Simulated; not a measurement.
# O3CoCa, a composed functional: a self-consistent calculation at fixed positions

Program: an electronic-structure code (development build), plane waves with its own PAW datasets. The cell is a known structure type with other elements put in, at an estimated volume. It was generated, and needn't be a real material.

## Input

Lengths are in Å, energies in eV and positions fractional. Keys for the starting density, mixing and convergence are left out.

```yaml
crystal:
  lattice:
    - [3.904082, 0.0, 0.0]
    - [0.0, 3.904082, 0.0]
    - [0.0, 0.0, 3.904082]
  atoms:
    - { symbol: O, position: [0.5, 0.5, 0.0], spin: 0.0 }
    - { symbol: O, position: [0.0, 0.5, 0.5], spin: 0.0 }
    - { symbol: O, position: [0.5, 0.0, 0.5], spin: 0.0 }
    - { symbol: Co, position: [0.5, 0.5, 0.5], spin: 3.0 }
    - { symbol: Ca, position: [0.0, 0.0, 0.0], spin: 0.0 }
kpoints:
  mp_grid: { grid: [5, 5, 5], shift: [0, 0, 0] }
magnetization:
  spin_polarized: true
scf:
  occupations: { method: methfessel_paxton, width: 0.2607 }
hamiltonian:
  pseudopotentials: { kind: paw }
  xc:
    exchange: pbe
    correlation: pbe
    exx: { coeff: 0.347, omega: 0.18 }
basis:
  ecutwfc: 420
```

## Result

- Free energy: -8643.3891 eV per cell, -1728.6778 eV per atom (its zero depends on the PAW datasets)
- Energy extrapolated to zero smearing: -8643.3902 eV per cell
- Valence electrons: 45
- k-points at the start of the run: 10
- Spin: collinear
- Total spin moment of the cell: about 3.0 μB

Electrons near each atom are the smooth valence density's integral over a sphere (radii in Å: O 0.95, Co 1.39, Ca 1.40). The spheres may overlap, only waves up to 11 Å⁻¹ are summed, and the values aren't ionic charges. The spin moments are the program's own, from other spheres that don't overlap.

| Atom | Electrons | Spin moment, μB |
|---|---|---|
| O 1 | 5.65 | -0.17 |
| O 2 | 5.68 | 0.11 |
| O 3 | 5.67 | -0.01 |
| Co 4 | 17.09 | 2.92 |
| Ca 5 | 8.24 | 0.00 |

Long-wave Fourier components of the smooth valence density, as the integral over the cell of the density times exp(-iG·r), in electrons:

| h k l | d, Å | Re | Im |
|---|---|---|---|
| 0 0 1 | 3.904 | -12.0 | 0.00 |
| 0 1 0 | 3.904 | -12.0 | 0.00 |
| 1 0 0 | 3.904 | -12.0 | 0.00 |
| 0 1 1 | 2.761 | 12.6 | 0.00 |
| 0 1 -1 | 2.761 | 12.6 | 0.00 |
| 1 0 1 | 2.761 | 12.6 | 0.00 |
| 1 0 -1 | 2.761 | 12.6 | 0.00 |
| 1 1 0 | 2.761 | 12.5 | 0.00 |
| 1 -1 0 | 2.761 | 12.6 | 0.00 |
| 1 1 1 | 2.254 | 4.44 | 0.00 |
| 1 1 -1 | 2.254 | 4.44 | 0.00 |
| 1 -1 1 | 2.254 | 4.38 | 0.00 |
| 1 -1 -1 | 2.254 | 4.38 | 0.00 |
| 0 0 2 | 1.952 | 21.3 | 0.00 |

This state isn't known to be the ground state. A hybrid can settle in a wrong state on a partly filled d or f shell, so these values are doubtful.
